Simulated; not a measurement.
# YRu2Si2, PBE: a self-consistent calculation at fixed positions

Program: an electronic-structure code (development build), plane waves with its own PAW datasets. The cell is a known structure type with other elements put in, at an estimated volume. It was generated, and needn't be a real material.

## Input

Lengths are in Å, energies in eV and positions fractional. Keys for the starting density, mixing and convergence are left out.

```yaml
crystal:
  lattice:
    - [0.0, 4.140058, 0.0]
    - [4.140058, 0.0, 0.0]
    - [2.070029, 2.070029, -4.819615]
  atoms:
    - { symbol: "Y", position: [0.0, 0.0, 0.0] }
    - { symbol: Ru, position: [0.75, 0.25, 0.5] }
    - { symbol: Ru, position: [0.25, 0.75, 0.5] }
    - { symbol: Si, position: [0.371, 0.371, 0.258] }
    - { symbol: Si, position: [0.629, 0.629, 0.742] }
kpoints:
  mp_grid: { grid: [5, 5, 4], shift: [0.0, 0.0, 0.0] }
magnetization:
  spin_polarized: false
scf:
  occupations: { method: fermi_dirac }
  lower_state_search: "off"
hamiltonian:
  pseudopotentials: { kind: paw }
  xc: pbe
basis:
  ecutwfc: 420
```

## Result

- Free energy: -16882.2053 eV per cell, -3376.4411 eV per atom (its zero depends on the PAW datasets)
- Energy extrapolated to zero smearing: -16882.1647 eV per cell
- Valence electrons: 51
- k-points at the start of the run: 33
- Spin: not polarised

Electrons near each atom are the smooth valence density's integral over a sphere (radii in Å: Y 1.40, Ru 1.40, Si 1.40). The spheres may overlap, only waves up to 11 Å⁻¹ are summed, and the values aren't ionic charges.

| Atom | Electrons |
|---|---|
| Y 1 | 8.84 |
| Ru 2 | 15.49 |
| Ru 3 | 15.49 |
| Si 4 | 4.00 |
| Si 5 | 4.00 |

Long-wave Fourier components of the smooth valence density, as its integral over the cell times exp(-iG·r), in electrons:

| h k l | d, Å | Re | Im |
|---|---|---|---|
| 0 0 1 | 4.820 | -18.5 | 0.00 |
| 0 1 0 | 3.804 | 4.12 | 0.00 |
| 0 1 1 | 3.804 | 4.12 | 0.00 |
| 1 0 0 | 3.804 | 4.12 | 0.00 |
| 1 0 1 | 3.804 | 4.12 | 0.00 |
| 1 1 1 | 2.928 | -11.8 | 0.00 |
| 1 -1 0 | 2.928 | -11.8 | 0.00 |
| 0 1 2 | 2.538 | 5.13 | 0.00 |
| 0 1 -1 | 2.538 | 5.14 | 0.00 |
| 1 0 2 | 2.538 | 5.13 | 0.00 |
| 1 0 -1 | 2.538 | 5.14 | 0.00 |
| 1 1 0 | 2.502 | 20.0 | 0.00 |
| 1 1 2 | 2.502 | 19.9 | 0.00 |
| 1 -1 1 | 2.502 | 19.9 | 0.00 |

This state isn't known to be the ground state.
